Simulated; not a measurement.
# Au4Lu4, a composed functional: a self-consistent calculation at fixed positions

Program: an electronic-structure code (development build), plane waves with its own PAW datasets. The cell is a known structure type with other elements put in, at an estimated volume, with no exact symmetry. It was generated, and needn't be a real material.

## Input

Lengths are in Å, energies in eV and positions fractional. Keys for the starting density, mixing and convergence are left out.

```yaml
crystal:
  lattice:
    - [7.12063097, 3.55002301, -0.01514317]
    - [-0.01477423, 7.12959449, -0.0003977]
    - [-0.00747191, -0.00019835, 3.57141922]
  atoms:
    - { symbol: Au, position: [0.000682, 0.99602, 0.993831] }
    - { symbol: Au, position: [0.999463, 0.499195, 0.00524] }
    - { symbol: Au, position: [0.495316, 0.252916, 0.003702] }
    - { symbol: Au, position: [0.495096, 0.752884, 0.023725] }
    - { symbol: Lu, position: [0.245451, 0.130543, 0.501161] }
    - { symbol: Lu, position: [0.247813, 0.625419, 0.494718] }
    - { symbol: Lu, position: [0.757528, 0.37782, 0.495133] }
    - { symbol: Lu, position: [0.75029, 0.877194, 0.49648] }
kpoints:
  mp_grid: { grid: [3, 3, 5], shift: [0.5, 0.0, 0.0] }
magnetization:
  spin_polarized: false
scf:
  occupations: { method: fermi_dirac }
  lower_state_search: "off"
hamiltonian:
  pseudopotentials: { kind: paw }
  xc: { exchange: { b88: 0.82, rpbe: 0.18 }, correlation: pbe }
basis:
  ecutwfc: 420
```

## Result

- Free energy: -111801.9885 eV per cell, -13975.2486 eV per atom (its zero depends on the PAW datasets)
- Energy extrapolated to zero smearing: -111801.9244 eV per cell
- Valence electrons: 176
- k-points at the start of the run: 23
- Spin: not polarised

Electrons near each atom are the smooth valence density's integral over a sphere (radii in Å: Au 1.40, Lu 1.40). The spheres may overlap, only waves up to 11 Å⁻¹ are summed, and the values aren't ionic charges.

| Atom | Electrons |
|---|---|
| Au 1 | 17.91 |
| Au 2 | 17.93 |
| Au 3 | 17.90 |
| Au 4 | 17.89 |
| Lu 5 | 22.80 |
| Lu 6 | 22.80 |
| Lu 7 | 22.79 |
| Lu 8 | 22.79 |

Long-wave Fourier components of the smooth valence density, as its integral over the cell times exp(-iG·r), in electrons:

| h k l | d, Å | Re | Im |
|---|---|---|---|
| 1 0 0 | 7.128 | 2.11 | -1.08 |
| 0 1 0 | 6.387 | -0.59 | -0.10 |
| 1 1 0 | 6.366 | -1.07 | -0.27 |
| 1 -1 0 | 3.962 | 0.04 | 0.87 |
| 2 1 0 | 3.947 | 1.22 | -1.30 |
| 0 0 1 | 3.571 | -21.5 | -3.73 |
| 1 2 0 | 3.565 | -21.2 | 3.36 |
| 2 0 0 | 3.564 | -21.2 | 1.86 |
| 1 0 -1 | 3.198 | -1.90 | -2.91 |
| 0 2 0 | 3.194 | -0.23 | 1.67 |
| 1 0 1 | 3.188 | -1.07 | 1.45 |
| 2 2 0 | 3.183 | -3.04 | 0.30 |
| 0 1 1 | 3.119 | 2.36 | 1.90 |
| 1 1 -1 | 3.117 | 2.04 | 0.38 |

This state isn't known to be the ground state.
